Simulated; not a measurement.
# Zr2Cl2, PBE0: a self-consistent calculation at fixed positions

Program: an electronic-structure code (development build), plane waves with its own PAW datasets. The cell is a known structure type with other elements put in, at an estimated volume. It was generated, and needn't be a real material.

## Input

Lengths are in Å, energies in eV and positions fractional. Keys for the starting density, mixing and convergence are left out.

```yaml
crystal:
  lattice:
    - [3.359329, 0.0, 0.0]
    - [-1.679664, 2.90927, 0.0]
    - [-1.679664, 0.969757, 8.972978]
  atoms:
    - { symbol: Zr, position: [0.2092, 0.7908, 0.6276] }
    - { symbol: Zr, position: [0.7908, 0.2092, 0.3724] }
    - { symbol: Cl, position: [0.3917, 0.6083, 0.1751] }
    - { symbol: Cl, position: [0.6083, 0.3917, 0.8249] }
kpoints:
  mp_grid: { grid: [4, 4, 1], shift: [0, 0, 0] }
magnetization:
  spin_polarized: false
scf:
  occupations: { method: fermi_dirac }
hamiltonian:
  pseudopotentials: { kind: paw }
  xc: pbe0
basis:
  ecutwfc: 420
```

## Result

The hybrid ran on the mesh above. Its free energy and density were then corrected to a 6×6×2 mesh, by adding the change that a PBE run showed between the two meshes.

- Free energy: -10537.7761 eV per cell, -2634.4440 eV per atom (its zero depends on the PAW datasets)
- Valence electrons: 38
- k-points at the start of the run: 7
- Spin: not polarised

Electrons near each atom are the smooth valence density's integral over a sphere (radii in Å: Zr 1.40, Cl 1.28). The spheres may overlap, only waves up to 11 Å⁻¹ are summed, and the values aren't ionic charges.

| Atom | Electrons |
|---|---|
| Zr 1 | 10.01 |
| Zr 2 | 10.01 |
| Cl 3 | 6.31 |
| Cl 4 | 6.31 |

Long-wave Fourier components of the smooth valence density, as its integral over the cell times exp(-iG·r), in electrons:

| h k l | d, Å | Re | Im |
|---|---|---|---|
| 0 0 1 | 8.973 | -9.36 | 0.00 |
| 0 0 2 | 4.487 | -6.27 | 0.00 |
| 0 0 3 | 2.991 | 1.66 | 0.00 |
| 0 1 0 | 2.892 | -2.25 | 0.00 |
| 1 0 0 | 2.892 | -2.25 | 0.00 |
| 1 -1 -1 | 2.892 | -2.24 | 0.00 |
| 0 1 1 | 2.844 | -8.16 | 0.00 |
| 1 0 -1 | 2.844 | -8.16 | 0.00 |
| 1 -1 0 | 2.844 | -8.15 | 0.00 |
| 0 1 -1 | 2.670 | -0.17 | 0.00 |
| 1 0 1 | 2.670 | -0.17 | 0.00 |
| 1 -1 -2 | 2.670 | -0.17 | 0.00 |
| 0 1 2 | 2.559 | 14.2 | 0.00 |
| 1 0 -2 | 2.559 | 14.2 | 0.00 |

This state isn't known to be the ground state.
